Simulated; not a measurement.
# Ba3In2O6, a composed functional: a self-consistent calculation at fixed positions

Program: an electronic-structure code (development build), plane waves with its own PAW datasets. The cell is a known structure type with other elements put in, at an estimated volume, with no exact symmetry. It was generated, and needn't be a real material.

## Input

Lengths are in Å, energies in eV and positions fractional. Keys for the starting density, mixing and convergence are left out.

```yaml
crystal:
  lattice:
    - [0.00140871, 4.27047007, -0.01395717]
    - [4.2591588, 0.00140871, -0.00702832]
    - [2.14850105, 2.17211721, -11.05876426]
  atoms:
    - { symbol: Ba, position: [0.488522, 0.494541, 0.004751] }
    - { symbol: Ba, position: [0.262032, 0.28534, 0.356409] }
    - { symbol: Ba, position: [0.636905, 0.690244, 0.636642] }
    - { symbol: In, position: [0.08056, 0.121049, 0.80854] }
    - { symbol: In, position: [0.922645, 0.893274, 0.197361] }
    - { symbol: O, position: [0.624758, 0.027353, 0.810571] }
    - { symbol: O, position: [0.039101, 0.543047, 0.836269] }
    - { symbol: O, position: [0.488425, 0.855839, 0.173364] }
    - { symbol: O, position: [0.929934, 0.389275, 0.17061] }
    - { symbol: O, position: [0.226857, 0.21204, 0.599788] }
    - { symbol: O, position: [0.857774, 0.822159, 0.4033] }
kpoints:
  mp_grid: { grid: [4, 4, 2], shift: [0.0, 0.5, 0.0] }
magnetization:
  spin_polarized: false
scf:
  occupations: { method: fermi_dirac }
  lower_state_search: "off"
hamiltonian:
  pseudopotentials: { kind: paw }
  xc:
    exchange: { pbe: { weight: 1.0, kappa: 0.954, mu: 0.1816 } }
    correlation: pbesol
basis:
  ecutwfc: 420
```

## Result

- Free energy: -32332.3687 eV per cell, -2939.3062 eV per atom (its zero depends on the PAW datasets)
- Energy extrapolated to zero smearing: -32332.3576 eV per cell
- Valence electrons: 92
- k-points at the start of the run: 16
- Spin: not polarised

Electrons near each atom are the smooth valence density's integral over a sphere (radii in Å: Ba 1.40, In 1.40, O 0.95). The spheres may overlap, only waves up to 11 Å⁻¹ are summed, and the values aren't ionic charges.

| Atom | Electrons |
|---|---|
| Ba 1 | 7.40 |
| Ba 2 | 7.41 |
| Ba 3 | 7.38 |
| In 4 | 11.88 |
| In 5 | 11.76 |
| O 6 | 5.64 |
| O 7 | 5.68 |
| O 8 | 5.67 |
| O 9 | 5.64 |
| O 10 | 5.52 |
| O 11 | 5.55 |

Long-wave Fourier components of the smooth valence density, as its integral over the cell times exp(-iG·r), in electrons:

| h k l | d, Å | Re | Im |
|---|---|---|---|
| 0 0 1 | 11.048 | 6.99 | -0.43 |
| 0 0 2 | 5.524 | -21.3 | -0.50 |
| 1 0 1 | 4.198 | 6.05 | 0.09 |
| 1 0 0 | 4.188 | 11.9 | 1.31 |
| 0 1 1 | 4.185 | 6.82 | -0.14 |
| 0 1 0 | 4.180 | 8.23 | -0.22 |
| 1 0 2 | 3.705 | -8.85 | 4.92 |
| 0 1 2 | 3.692 | -7.17 | 1.80 |
| 1 0 -1 | 3.684 | -5.35 | 4.64 |
| 0 0 3 | 3.683 | -19.1 | 0.12 |
| 0 1 -1 | 3.682 | -12.1 | 0.71 |
| 1 0 3 | 3.081 | -15.1 | -5.79 |
| 0 1 3 | 3.072 | -14.1 | -3.50 |
| 0 1 -2 | 3.062 | -16.8 | -1.57 |

This state isn't known to be the ground state.
